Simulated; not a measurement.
# F15Ba4Cu4, a composed functional: a self-consistent calculation at fixed positions

Program: an electronic-structure code (development build), plane waves with its own PAW datasets. The cell is a crystal's, with a point defect. It was generated, and needn't be a real material.

## Input

Lengths are in Å, energies in eV and positions fractional. Keys for the starting density, mixing and convergence are left out.

```yaml
crystal:
  lattice:
    - [8.656572, -0.007979, 0.068342]
    - [2.170369, -6.874848, 0.098003]
    - [-0.042378, 0.064296, -5.571986]
  atoms:
    - { symbol: F, position: [0.467482, 0.145421, 0.990677] }
    - { symbol: F, position: [0.971823, 0.154712, 0.964433] }
    - { symbol: F, position: [0.042296, 0.840742, 0.479982] }
    - { symbol: F, position: [0.535658, 0.874574, 0.4268] }
    - { symbol: F, position: [0.254429, 0.027513, 0.667405] }
    - { symbol: F, position: [0.747702, 0.018155, 0.649182] }
    - { symbol: F, position: [0.258603, 0.958501, 0.125008] }
    - { symbol: F, position: [0.157093, 0.423992, 0.759921] }
    - { symbol: F, position: [0.6455, 0.395269, 0.774443] }
    - { symbol: F, position: [0.32651, 0.635715, 0.254445] }
    - { symbol: F, position: [0.857142, 0.604757, 0.236713] }
    - { symbol: F, position: [0.180094, 0.356859, 0.268555] }
    - { symbol: F, position: [0.670269, 0.338283, 0.246624] }
    - { symbol: F, position: [0.329067, 0.641109, 0.762315] }
    - { symbol: F, position: [0.831998, 0.653283, 0.742539] }
    - { symbol: Ba, position: [0.050768, 0.738589, 0.952719] }
    - { symbol: Ba, position: [0.56349, 0.706964, 0.967671] }
    - { symbol: Ba, position: [0.411377, 0.277435, 0.495933] }
    - { symbol: Ba, position: [0.908676, 0.287627, 0.472614] }
    - { symbol: Cu, position: [0.190851, 0.175976, 0.96006] }
    - { symbol: Cu, position: [0.685919, 0.192708, 0.980662] }
    - { symbol: Cu, position: [0.30377, 0.797971, 0.472266] }
    - { symbol: Cu, position: [0.791513, 0.828593, 0.473108] }
kpoints:
  mp_grid: { grid: [2, 3, 3], shift: [0.5, 0.5, 0.0] }
magnetization:
  spin_polarized: false
scf:
  occupations: { method: methfessel_paxton, width: 0.0358 }
  lower_state_search: "off"
hamiltonian:
  pseudopotentials: { kind: paw }
  xc:
    exchange: { pbe: { weight: 1.0, kappa: 1.184, mu: 0.2052 } }
    correlation: pbe
basis:
  ecutwfc: 420
```

## Result

- Free energy: -62390.9973 eV per cell, -2712.6521 eV per atom (its zero depends on the PAW datasets)
- Energy extrapolated to zero smearing: -62390.9962 eV per cell
- Valence electrons: 221
- k-points at the start of the run: 9
- Spin: not polarised

Electrons near each atom are the smooth valence density's integral over a sphere (radii in Å: F 0.96, Ba 1.40, Cu 1.40). The spheres may overlap, only waves up to 11 Å⁻¹ are summed, and the values aren't ionic charges.

| Atom | Electrons |
|---|---|
| F 1 | 6.69 |
| F 2 | 6.70 |
| F 3 | 6.69 |
| F 4 | 6.69 |
| F 5 | 6.75 |
| F 6 | 6.87 |
| F 7 | 6.76 |
| F 8 | 6.73 |
| F 9 | 6.79 |
| F 10 | 6.86 |
| F 11 | 6.71 |
| F 12 | 6.73 |
| F 13 | 6.80 |
| F 14 | 6.75 |
| F 15 | 6.76 |
| Ba 16 | 7.43 |
| Ba 17 | 7.40 |
| Ba 18 | 7.42 |
| Ba 19 | 7.39 |
| Cu 20 | 19.19 |
| Cu 21 | 19.22 |
| Cu 22 | 19.70 |
| Cu 23 | 19.73 |

Long-wave Fourier components of the smooth valence density, as the integral over the cell of the density times exp(-iG·r), in electrons:

| h k l | d, Å | Re | Im |
|---|---|---|---|
| 1 0 0 | 8.252 | -1.93 | -7.68 |
| 0 1 0 | 6.872 | 21.2 | 1.24 |
| 1 1 0 | 6.297 | 3.01 | -2.12 |
| 0 0 1 | 5.570 | -1.02 | 6.96 |
| 1 -1 0 | 4.637 | -6.07 | -5.89 |
| 1 0 -1 | 4.634 | 1.07 | -6.46 |
| 1 0 1 | 4.601 | -2.57 | -0.62 |
| 0 1 -1 | 4.377 | -11.4 | -57.3 |
| 0 1 1 | 4.279 | 5.65 | -51.3 |
| 1 1 -1 | 4.230 | 7.85 | -8.68 |
| 2 1 0 | 4.130 | -54.5 | -3.05 |
| 2 0 0 | 4.126 | -55.8 | -2.20 |
| 1 1 1 | 4.117 | -1.34 | -9.13 |
| 1 -1 1 | 3.584 | -1.16 | -3.22 |

This state isn't known to be the ground state.
